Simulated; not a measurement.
# Ni2Al4, r2SCAN: a self-consistent calculation at fixed positions

Program: an electronic-structure code (development build), plane waves with its own PAW datasets. The cell is disordered. It was generated, and needn't be a real material.

## Input

Lengths are in Å, energies in eV and positions fractional. Keys for the starting density, mixing and convergence are left out.

```yaml
crystal:
  lattice:
    - [5.639568, 0.184404, -1.12954]
    - [-0.54569, 4.843129, -0.041937]
    - [0.594047, -0.228569, 3.623746]
  atoms:
    - { symbol: Ni, position: [0.527666, 0.70755, 0.66905] }
    - { symbol: Ni, position: [0.72876, 0.428718, 0.146229] }
    - { symbol: Al, position: [0.252974, 0.824251, 0.158279] }
    - { symbol: Al, position: [0.150859, 0.308091, 0.069788] }
    - { symbol: Al, position: [0.457096, 0.199555, 0.600503] }
    - { symbol: Al, position: [0.956848, 0.789216, 0.63423] }
kpoints:
  mp_grid: { grid: [3, 4, 5], shift: [0.5, 0.5, 0.0] }
magnetization:
  spin_polarized: false
scf:
  occupations: { method: gaussian, width: 0.0191 }
  lower_state_search: "off"
hamiltonian:
  pseudopotentials: { kind: paw }
  xc: r2scan
basis:
  ecutwfc: 500
```

## Result

- Free energy: -13850.3783 eV per cell, -2308.3964 eV per atom (its zero depends on the PAW datasets)
- Energy extrapolated to zero smearing: -13850.3777 eV per cell
- Valence electrons: 48
- k-points at the start of the run: 30
- Spin: not polarised

Electrons near each atom are the smooth valence density's integral over a sphere (radii in Å: Ni 1.38, Al 1.40). The spheres may overlap, only waves up to 11 Å⁻¹ are summed, and the values aren't ionic charges.

| Atom | Electrons |
|---|---|
| Ni 1 | 17.70 |
| Ni 2 | 17.45 |
| Al 3 | 2.43 |
| Al 4 | 2.13 |
| Al 5 | 2.24 |
| Al 6 | 1.99 |

Long-wave Fourier components of the smooth valence density, as its integral over the cell times exp(-iG·r), in electrons:

| h k l | d, Å | Re | Im |
|---|---|---|---|
| 1 0 0 | 5.732 | -17.5 | 15.8 |
| 0 1 0 | 4.839 | -17.6 | 8.53 |
| 1 -1 0 | 3.853 | 1.84 | -2.29 |
| 0 0 1 | 3.661 | 1.77 | 1.18 |
| 1 1 0 | 3.560 | 8.82 | -26.0 |
| 1 0 -1 | 3.149 | -2.15 | 17.1 |
| 0 1 -1 | 3.057 | 10.2 | -16.9 |
| 1 0 1 | 3.026 | 14.0 | -3.95 |
| 2 0 0 | 2.866 | -0.30 | -8.03 |
| 0 1 1 | 2.799 | -21.2 | -3.29 |
| 1 -1 1 | 2.713 | -24.9 | -4.46 |
| 1 1 -1 | 2.683 | 1.51 | 4.06 |
| 1 -1 -1 | 2.599 | 14.3 | -20.4 |
| 2 -1 0 | 2.557 | 5.10 | -12.3 |

This state isn't known to be the ground state.
